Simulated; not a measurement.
# Rb4Sb6, a composed functional: a self-consistent calculation at fixed positions

Program: an electronic-structure code (development build), plane waves with its own PAW datasets. The cell is a known structure type with other elements put in, then strained and with its atoms displaced. It was generated, and needn't be a real material.

## Input

Lengths are in Å, energies in eV and positions fractional. Keys for the starting density, mixing and convergence are left out.

```yaml
crystal:
  lattice:
    - [-4.987914, 0.058268, 4.848391]
    - [4.977021, -0.09056, 4.836735]
    - [-0.118361, 7.599267, 4.816348]
  atoms:
    - { symbol: Rb, position: [0.723323, 0.276985, 0.997712] }
    - { symbol: Rb, position: [0.269958, 0.707046, 0.004936] }
    - { symbol: Rb, position: [0.762429, 0.238148, 0.499111] }
    - { symbol: Rb, position: [0.258753, 0.75604, 0.492325] }
    - { symbol: Sb, position: [0.136932, 0.14077, 0.151432] }
    - { symbol: Sb, position: [0.273767, 0.282926, 0.844902] }
    - { symbol: Sb, position: [0.87255, 0.851328, 0.850136] }
    - { symbol: Sb, position: [0.70352, 0.706653, 0.146751] }
    - { symbol: Sb, position: [0.876178, 0.844776, 0.287683] }
    - { symbol: Sb, position: [0.140929, 0.153013, 0.715143] }
kpoints:
  mp_grid: { grid: [3, 3, 3], shift: [0.5, 0.0, 0.0] }
magnetization:
  spin_polarized: false
scf:
  occupations: { method: gaussian, width: 0.0787 }
  lower_state_search: "off"
hamiltonian:
  pseudopotentials: { kind: paw }
  xc:
    exchange: { pbe: { weight: 1.0, kappa: 1.262, mu: 0.2536 } }
    correlation: pbe
basis:
  ecutwfc: 420
```

## Result

- Free energy: -52294.6536 eV per cell, -5229.4654 eV per atom (its zero depends on the PAW datasets)
- Energy extrapolated to zero smearing: -52294.6536 eV per cell
- Valence electrons: 126
- k-points at the start of the run: 14
- Spin: not polarised

Electrons near each atom are the smooth valence density's integral over a sphere (radii in Å: Rb 1.40, Sb 1.40). The spheres may overlap, only waves up to 11 Å⁻¹ are summed, and the values aren't ionic charges.

| Atom | Electrons |
|---|---|
| Rb 1 | 7.51 |
| Rb 2 | 7.51 |
| Rb 3 | 7.48 |
| Rb 4 | 7.48 |
| Sb 5 | 13.73 |
| Sb 6 | 13.93 |
| Sb 7 | 13.75 |
| Sb 8 | 13.69 |
| Sb 9 | 13.64 |
| Sb 10 | 13.91 |

Long-wave Fourier components of the smooth valence density, as its integral over the cell times exp(-iG·r), in electrons:

| h k l | d, Å | Re | Im |
|---|---|---|---|
| 0 0 1 | 7.613 | 25.7 | -0.17 |
| 0 1 0 | 6.373 | 22.4 | 0.20 |
| 1 0 1 | 6.363 | 23.9 | 0.93 |
| 1 0 0 | 6.287 | 27.6 | -1.90 |
| 0 1 1 | 6.252 | 23.9 | 0.67 |
| 1 -1 0 | 4.981 | 47.3 | -0.39 |
| 1 1 1 | 4.843 | -18.8 | -2.78 |
| 1 -1 1 | 4.226 | 19.8 | 0.29 |
| 0 1 -1 | 4.147 | -22.8 | 0.02 |
| 1 0 2 | 4.130 | -20.6 | 5.00 |
| 1 -1 -1 | 4.112 | 23.0 | -1.39 |
| 1 1 0 | 4.099 | -6.13 | -1.50 |
| 1 1 2 | 4.073 | -5.05 | 0.80 |
| 1 0 -1 | 4.069 | -18.9 | -0.69 |

This state isn't known to be the ground state.
